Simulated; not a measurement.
# Au, a composed functional: a self-consistent calculation at fixed positions

Program: an electronic-structure code (development build), plane waves with its own PAW datasets. The system is an isolated atom, molecule or cluster in a periodic box.

## Input

Lengths are in Å, energies in eV and positions fractional. Keys for the starting density, mixing and convergence are left out.

```yaml
crystal:
  lattice:
    - [9.415626, 0.0, 0.0]
    - [0.0, 9.750275, 0.0]
    - [0.0, 0.0, 9.880608]
  atoms:
    - { symbol: Au, position: [0.5, 0.5, 0.5], spin: -0.78 }
kpoints:
  mp_grid: { grid: [1, 1, 1], shift: [0.0, 0.0, 0.0] }
magnetization:
  spin_polarized: true
scf:
  occupations: { method: fermi_dirac, width: 0.0865 }
hamiltonian:
  pseudopotentials: { kind: paw }
  xc: { exchange: { b88: 0.51, pbe: 0.49 }, correlation: pbe }
basis:
  ecutwfc: 420
```

## Result

- Free energy: -13167.3809 eV per cell, -13167.3809 eV per atom (its zero depends on the PAW datasets)
- Valence electrons: 19
- Spin: collinear
- Total spin moment of the cell: about -1.0 μB

Electrons near each atom are the smooth valence density's integral over a sphere (radii in Å: Au 1.40). The spheres may overlap, only waves up to 11 Å⁻¹ are summed, and the values aren't ionic charges. The spin moments are the program's own, from other spheres that don't overlap.

| Atom | Electrons | Spin moment, μB |
|---|---|---|
| Au 1 | 17.56 | -0.97 |

Long-wave Fourier components of the smooth valence density, as its integral over the cell times exp(-iG·r), in electrons:

| h k l | d, Å | Re | Im |
|---|---|---|---|
| 0 0 1 | 9.881 | -18.1 | 0.00 |
| 0 1 0 | 9.750 | -18.1 | 0.00 |
| 1 0 0 | 9.416 | -18.0 | 0.00 |
| 0 1 1 | 6.940 | 17.2 | 0.00 |
| 0 1 -1 | 6.940 | 17.2 | 0.00 |
| 1 0 1 | 6.816 | 17.1 | 0.00 |
| 1 0 -1 | 6.816 | 17.1 | 0.00 |
| 1 1 0 | 6.773 | 17.1 | 0.00 |
| 1 -1 0 | 6.773 | 17.1 | 0.00 |
| 1 1 1 | 5.587 | -16.4 | 0.00 |
| 1 1 -1 | 5.587 | -16.4 | 0.00 |
| 1 -1 1 | 5.587 | -16.4 | 0.00 |
| 1 -1 -1 | 5.587 | -16.4 | 0.00 |
| 0 0 2 | 4.940 | 15.7 | 0.00 |

This state isn't known to be the ground state.
